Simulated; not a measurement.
# SeO4Zn, a composed functional: a self-consistent calculation at fixed positions

Program: an electronic-structure code (development build), plane waves with its own PAW datasets. The cell is a known structure type with other elements put in, then strained and with its atoms displaced. It was generated, and needn't be a real material.

## Input

Lengths are in Å, energies in eV and positions fractional. Keys for the starting density, mixing and convergence are left out.

```yaml
crystal:
  lattice:
    - [-0.0509, 3.499341, 3.680307]
    - [3.744226, -0.097354, 3.726761]
    - [3.653314, 3.454883, -0.006442]
  atoms:
    - { symbol: Se, position: [0.969704, 0.014446, 0.993919] }
    - { symbol: O, position: [0.881582, 0.874603, 0.879859] }
    - { symbol: O, position: [0.898727, 0.894081, 0.342931] }
    - { symbol: O, position: [0.35617, 0.865756, 0.907275] }
    - { symbol: O, position: [0.878965, 0.368414, 0.874535] }
    - { symbol: Zn, position: [0.756804, 0.725045, 0.765663] }
kpoints:
  mp_grid: { grid: [4, 4, 4], shift: [0.0, 0.0, 0.0] }
magnetization:
  spin_polarized: false
scf:
  occupations: { method: methfessel_paxton, width: 0.1646 }
  lower_state_search: "off"
hamiltonian:
  pseudopotentials: { kind: paw }
  xc:
    exchange: { pbe: { weight: 1.0, kappa: 1.022, mu: 0.2081 } }
    correlation: pbesol
basis:
  ecutwfc: 420
```

## Result

- Free energy: -11055.7210 eV per cell, -1842.6202 eV per atom (its zero depends on the PAW datasets)
- Energy extrapolated to zero smearing: -11055.7210 eV per cell
- Valence electrons: 52
- k-points at the start of the run: 36
- Spin: not polarised

Electrons near each atom are the smooth valence density's integral over a sphere (radii in Å: Se 1.40, O 0.95, Zn 1.40). The spheres may overlap, only waves up to 11 Å⁻¹ are summed, and the values aren't ionic charges.

| Atom | Electrons |
|---|---|
| Se 1 | 20.86 |
| O 2 | 6.40 |
| O 3 | 6.26 |
| O 4 | 6.00 |
| O 5 | 6.27 |
| Zn 6 | 14.91 |

Long-wave Fourier components of the smooth valence density, as its integral over the cell times exp(-iG·r), in electrons:

| h k l | d, Å | Re | Im |
|---|---|---|---|
| 0 1 0 | 4.304 | 18.8 | 15.6 |
| 1 0 0 | 4.233 | 21.2 | 18.1 |
| 0 0 1 | 4.163 | 22.3 | 15.9 |
| 1 1 1 | 4.151 | 19.8 | -15.5 |
| 0 1 1 | 3.722 | 4.06 | -1.16 |
| 1 1 0 | 3.706 | 5.07 | -0.04 |
| 1 0 1 | 3.523 | 2.55 | 3.76 |
| 1 2 1 | 2.640 | 17.2 | 1.20 |
| 1 0 -1 | 2.613 | 17.7 | 1.86 |
| 1 -1 0 | 2.610 | 16.8 | 0.87 |
| 0 1 -1 | 2.572 | 16.9 | 3.05 |
| 2 1 1 | 2.536 | 16.4 | 2.06 |
| 1 1 2 | 2.510 | 16.6 | 0.08 |
| 0 2 1 | 2.267 | 4.99 | -3.06 |

This state isn't known to be the ground state.
